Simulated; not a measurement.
# Sn4Co2, PBEsol: a self-consistent calculation at fixed positions

Program: an electronic-structure code (development build), plane waves with its own PAW datasets. The cell is a slab in vacuum. It was generated, and needn't be a real material.

## Input

Lengths are in Å, energies in eV and positions fractional. Keys for the starting density, mixing and convergence are left out.

```yaml
crystal:
  lattice:
    - [5.110813, 0.0, 0.0]
    - [1.561671, 4.921682, 0.0]
    - [0.0, 0.0, 19.72847919]
  atoms:
    - { symbol: Sn, position: [0.748399, 0.425978, 0.43084923] }
    - { symbol: Sn, position: [0.35489, 0.047321, 0.47082617] }
    - { symbol: Sn, position: [0.851529, 0.118612, 0.56915077] }
    - { symbol: Sn, position: [0.232065, 0.518962, 0.5331242] }
    - { symbol: Co, position: [0.708057, 0.647153, 0.5473209] }
    - { symbol: Co, position: [0.892114, 0.883704, 0.44847047] }
kpoints:
  mp_grid: { grid: [4, 4, 1], shift: [0.5, 0.0, 0.0] }
magnetization:
  spin_polarized: false
scf:
  occupations: { method: fermi_dirac, width: 0.0656 }
  lower_state_search: "off"
hamiltonian:
  pseudopotentials: { kind: paw }
  xc: pbesol
efield:
  axis: 3
  dipole_correction: true
basis:
  ecutwfc: 420
```

## Result

- Free energy: -33981.9286 eV per cell, -5663.6548 eV per atom (its zero depends on the PAW datasets)
- Energy extrapolated to zero smearing: -33981.8768 eV per cell
- Valence electrons: 90
- k-points at the start of the run: 8
- Spin: not polarised

Electrons near each atom are the smooth valence density's integral over a sphere (radii in Å: Sn 1.40, Co 1.39). The spheres may overlap, only waves up to 11 Å⁻¹ are summed, and the values aren't ionic charges.

| Atom | Electrons |
|---|---|
| Sn 1 | 12.27 |
| Sn 2 | 12.36 |
| Sn 3 | 12.24 |
| Sn 4 | 12.39 |
| Co 5 | 16.66 |
| Co 6 | 16.57 |

Long-wave Fourier components of the smooth valence density, as its integral over the cell times exp(-iG·r), in electrons:

| h k l | d, Å | Re | Im |
|---|---|---|---|
| 0 0 1 | 19.729 | -84.1 | -0.09 |
| 0 0 2 | 9.864 | 68.1 | 0.10 |
| 0 0 3 | 6.576 | -45.7 | 0.01 |
| 0 0 4 | 4.932 | 21.9 | -0.27 |
| 0 1 0 | 4.922 | -0.03 | 7.67 |
| 1 0 0 | 4.872 | 8.72 | 24.2 |
| 0 1 1 | 4.775 | -0.15 | -10.7 |
| 0 1 -1 | 4.775 | 0.12 | -4.95 |
| 1 0 1 | 4.729 | -7.40 | -22.0 |
| 1 0 -1 | 4.729 | -8.04 | -20.8 |
| 0 1 2 | 4.404 | 0.59 | 14.4 |
| 0 1 -2 | 4.404 | -0.31 | 1.78 |
| 1 0 2 | 4.368 | 4.54 | 15.3 |
| 1 0 -2 | 4.368 | 5.43 | 12.6 |

This state isn't known to be the ground state.
